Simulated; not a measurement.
# O6As2Au2, a composed functional: a self-consistent calculation at fixed positions

Program: an electronic-structure code (development build), plane waves with its own PAW datasets. The cell is a known structure type with other elements put in, at an estimated volume. It was generated, and needn't be a real material.

## Input

Lengths are in Å, energies in eV and positions fractional. Keys for the starting density, mixing and convergence are left out.

```yaml
crystal:
  lattice:
    - [5.007134, 0.0, 0.0]
    - [0.0, 8.821275, 0.0]
    - [0.0, 0.0, 3.070235]
  atoms:
    - { symbol: O, position: [0.2836, 0.083, 0.5] }
    - { symbol: O, position: [0.7164, 0.917, 0.5] }
    - { symbol: O, position: [0.2836, 0.417, 0.5] }
    - { symbol: O, position: [0.7164, 0.583, 0.5] }
    - { symbol: As, position: [0.0744, 0.25, 0.5] }
    - { symbol: As, position: [0.9256, 0.75, 0.5] }
    - { symbol: O, position: [0.864, 0.25, 0.0] }
    - { symbol: O, position: [0.136, 0.75, 0.0] }
    - { symbol: Au, position: [0.5, 0.0, 0.0] }
    - { symbol: Au, position: [0.5, 0.5, 0.0] }
kpoints:
  mp_grid: { grid: [4, 2, 6], shift: [0.0, 0.0, 0.5] }
magnetization:
  spin_polarized: false
scf:
  occupations: { method: fermi_dirac, width: 0.0808 }
  lower_state_search: "off"
hamiltonian:
  pseudopotentials: { kind: paw }
  xc:
    exchange: { pbe: { weight: 1.0, kappa: 0.574, mu: 0.1358 } }
    correlation: { pbe: { weight: 1.0, beta: 0.0373 } }
basis:
  ecutwfc: 420
```

## Result

- Free energy: -39066.2140 eV per cell, -3906.6214 eV per atom (its zero depends on the PAW datasets)
- Energy extrapolated to zero smearing: -39066.1969 eV per cell
- Valence electrons: 104
- k-points at the start of the run: 18
- Spin: not polarised

Electrons near each atom are the smooth valence density's integral over a sphere (radii in Å: O 0.95, As 1.40, Au 1.40). The spheres may overlap, only waves up to 11 Å⁻¹ are summed, and the values aren't ionic charges.

| Atom | Electrons |
|---|---|
| O 1 | 5.75 |
| O 2 | 5.75 |
| O 3 | 5.75 |
| O 4 | 5.75 |
| As 5 | 15.25 |
| As 6 | 15.25 |
| O 7 | 5.66 |
| O 8 | 5.66 |
| Au 9 | 18.25 |
| Au 10 | 18.25 |

Long-wave Fourier components of the smooth valence density, as its integral over the cell times exp(-iG·r), in electrons:

| h k l | d, Å | Re | Im |
|---|---|---|---|
| 1 0 0 | 5.007 | -6.48 | 0.00 |
| 0 2 0 | 4.411 | 5.99 | 0.00 |
| 1 1 0 | 4.354 | -12.8 | 0.00 |
| 1 -1 0 | 4.354 | 12.8 | 0.00 |
| 1 2 0 | 3.310 | -51.7 | 0.00 |
| 1 -2 0 | 3.310 | -51.7 | 0.00 |
| 0 0 1 | 3.070 | -4.96 | 0.00 |
| 1 0 1 | 2.617 | -28.1 | 0.00 |
| 1 0 -1 | 2.617 | -28.1 | 0.00 |
| 1 3 0 | 2.535 | -13.0 | 0.00 |
| 1 -3 0 | 2.535 | 13.0 | 0.00 |
| 0 2 1 | 2.520 | 21.7 | 0.00 |
| 0 2 -1 | 2.520 | 21.7 | 0.00 |
| 1 1 1 | 2.509 | 21.4 | 0.00 |

This state isn't known to be the ground state.
